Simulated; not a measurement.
# Tl2CaGe2, ωPBEh: a self-consistent calculation at fixed positions

Program: an electronic-structure code (development build), plane waves with its own PAW datasets. The cell is a known structure type with other elements put in, then strained and with its atoms displaced. It was generated, and needn't be a real material.

## Input

Lengths are in Å, energies in eV and positions fractional. Keys for the starting density, mixing and convergence are left out.

```yaml
crystal:
  lattice:
    - [4.586724, -0.058636, 0.008534]
    - [-2.344142, 4.071909, 0.041997]
    - [0.014373, 0.089977, 7.719145]
  atoms:
    - { symbol: Tl, position: [0.296625, 0.719198, 0.274277] }
    - { symbol: Tl, position: [0.59259, 0.245944, 0.743825] }
    - { symbol: Ca, position: [0.027069, 0.980437, 0.959477] }
    - { symbol: Ge, position: [0.328431, 0.668471, 0.649253] }
    - { symbol: Ge, position: [0.579952, 0.210739, 0.339712] }
kpoints:
  mp_grid: { grid: [3, 3, 1], shift: [0, 0, 0] }
magnetization:
  spin_polarized: false
scf:
  occupations: { method: gaussian, width: 0.0955 }
hamiltonian:
  pseudopotentials: { kind: paw }
  xc: wpbeh
basis:
  ecutwfc: 420
```

## Result

The hybrid ran on the mesh above. Its free energy and density were then corrected to a 5×5×3 mesh, by adding the change that a PBE run showed between the two meshes.

- Free energy: -33277.3651 eV per cell, -6655.4730 eV per atom (its zero depends on the PAW datasets)
- Valence electrons: 64
- k-points at the start of the run: 5
- Spin: not polarised

Electrons near each atom are the smooth valence density's integral over a sphere (radii in Å: Tl 1.40, Ca 1.40, Ge 1.40). The spheres may overlap, only waves up to 11 Å⁻¹ are summed, and the values aren't ionic charges.

| Atom | Electrons |
|---|---|
| Tl 1 | 11.69 |
| Tl 2 | 11.49 |
| Ca 3 | 8.36 |
| Ge 4 | 12.81 |
| Ge 5 | 13.24 |

Long-wave Fourier components of the smooth valence density, as its integral over the cell times exp(-iG·r), in electrons:

| h k l | d, Å | Re | Im |
|---|---|---|---|
| 0 0 1 | 7.718 | -8.43 | 1.84 |
| 0 1 0 | 4.041 | 2.47 | -0.49 |
| 1 -1 0 | 4.032 | -20.0 | -3.93 |
| 1 0 0 | 3.946 | -18.2 | -9.13 |
| 0 0 2 | 3.859 | -19.1 | 4.67 |
| 0 1 1 | 3.614 | 7.77 | -3.19 |
| 1 -1 -1 | 3.586 | 17.0 | -8.79 |
| 1 -1 1 | 3.562 | 11.4 | 2.21 |
| 0 1 -1 | 3.546 | 8.18 | 2.88 |
| 1 0 1 | 3.534 | 14.3 | 3.61 |
| 1 0 -1 | 3.492 | 14.2 | 1.82 |
| 0 1 2 | 2.824 | 19.2 | 11.0 |
| 1 -1 -2 | 2.799 | 4.51 | 1.53 |
| 1 0 2 | 2.780 | 6.98 | 1.27 |

This state isn't known to be the ground state.
